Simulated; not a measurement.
# Cs2GaNaF6, r2SCAN: a self-consistent calculation at fixed positions

Program: an electronic-structure code (development build), plane waves with its own PAW datasets. The cell is a known structure type with other elements put in, then strained and with its atoms displaced. It was generated, and needn't be a real material.

## Input

Lengths are in Å, energies in eV and positions fractional. Keys for the starting density, mixing and convergence are left out.

```yaml
crystal:
  lattice:
    - [0.095378, 4.384333, 4.617697]
    - [4.525526, 0.075858, 4.637217]
    - [4.55478, 4.433106, 0.046604]
  atoms:
    - { symbol: Cs, position: [0.249288, 0.249191, 0.252104] }
    - { symbol: Cs, position: [0.74496, 0.749392, 0.753161] }
    - { symbol: Ga, position: [0.00455, 0.006192, 0.996479] }
    - { symbol: Na, position: [0.499031, 0.497487, 0.504418] }
    - { symbol: F, position: [0.766635, 0.229687, 0.233939] }
    - { symbol: F, position: [0.23078, 0.77589, 0.226263] }
    - { symbol: F, position: [0.231425, 0.770449, 0.766289] }
    - { symbol: F, position: [0.776459, 0.226815, 0.76551] }
    - { symbol: F, position: [0.238332, 0.224778, 0.772796] }
    - { symbol: F, position: [0.773858, 0.771289, 0.227799] }
kpoints:
  mp_grid: { grid: [4, 4, 4], shift: [0.0, 0.0, 0.0] }
magnetization:
  spin_polarized: false
scf:
  occupations: { method: fermi_dirac }
  lower_state_search: "off"
hamiltonian:
  pseudopotentials: { kind: paw }
  xc: r2scan
basis:
  ecutwfc: 500
```

## Result

- Free energy: -21521.5802 eV per cell, -2152.1580 eV per atom (its zero depends on the PAW datasets)
- Energy extrapolated to zero smearing: -21521.5802 eV per cell
- Valence electrons: 82
- k-points at the start of the run: 36
- Spin: not polarised

Electrons near each atom are the smooth valence density's integral over a sphere (radii in Å: Cs 1.40, Ga 1.40, Na 1.40, F 0.96). The spheres may overlap, only waves up to 11 Å⁻¹ are summed, and the values aren't ionic charges.

| Atom | Electrons |
|---|---|
| Cs 1 | 6.69 |
| Cs 2 | 6.69 |
| Ga 3 | 11.98 |
| Na 4 | 8.24 |
| F 5 | 6.70 |
| F 6 | 6.71 |
| F 7 | 6.70 |
| F 8 | 6.71 |
| F 9 | 6.70 |
| F 10 | 6.69 |

Long-wave Fourier components of the smooth valence density, as the integral over the cell of the density times exp(-iG·r), in electrons:

| h k l | d, Å | Re | Im |
|---|---|---|---|
| 1 1 1 | 5.265 | 7.81 | -0.46 |
| 0 0 1 | 5.194 | 7.96 | 0.48 |
| 0 1 0 | 5.144 | 8.71 | -0.51 |
| 1 0 0 | 5.116 | 7.71 | -0.44 |
| 1 1 0 | 4.604 | 20.5 | -0.79 |
| 0 1 1 | 4.491 | 20.5 | 0.23 |
| 1 0 1 | 4.370 | 20.7 | -0.73 |
| 1 2 1 | 3.238 | 12.1 | -0.67 |
| 1 0 -1 | 3.192 | 11.8 | -0.23 |
| 2 1 1 | 3.178 | 11.8 | 0.66 |
| 1 1 2 | 3.176 | 11.7 | -1.13 |
| 0 1 -1 | 3.160 | 12.0 | 0.11 |
| 1 -1 0 | 3.089 | 11.6 | -0.38 |
| 2 2 1 | 2.779 | 0.57 | -0.89 |

This state isn't known to be the ground state.
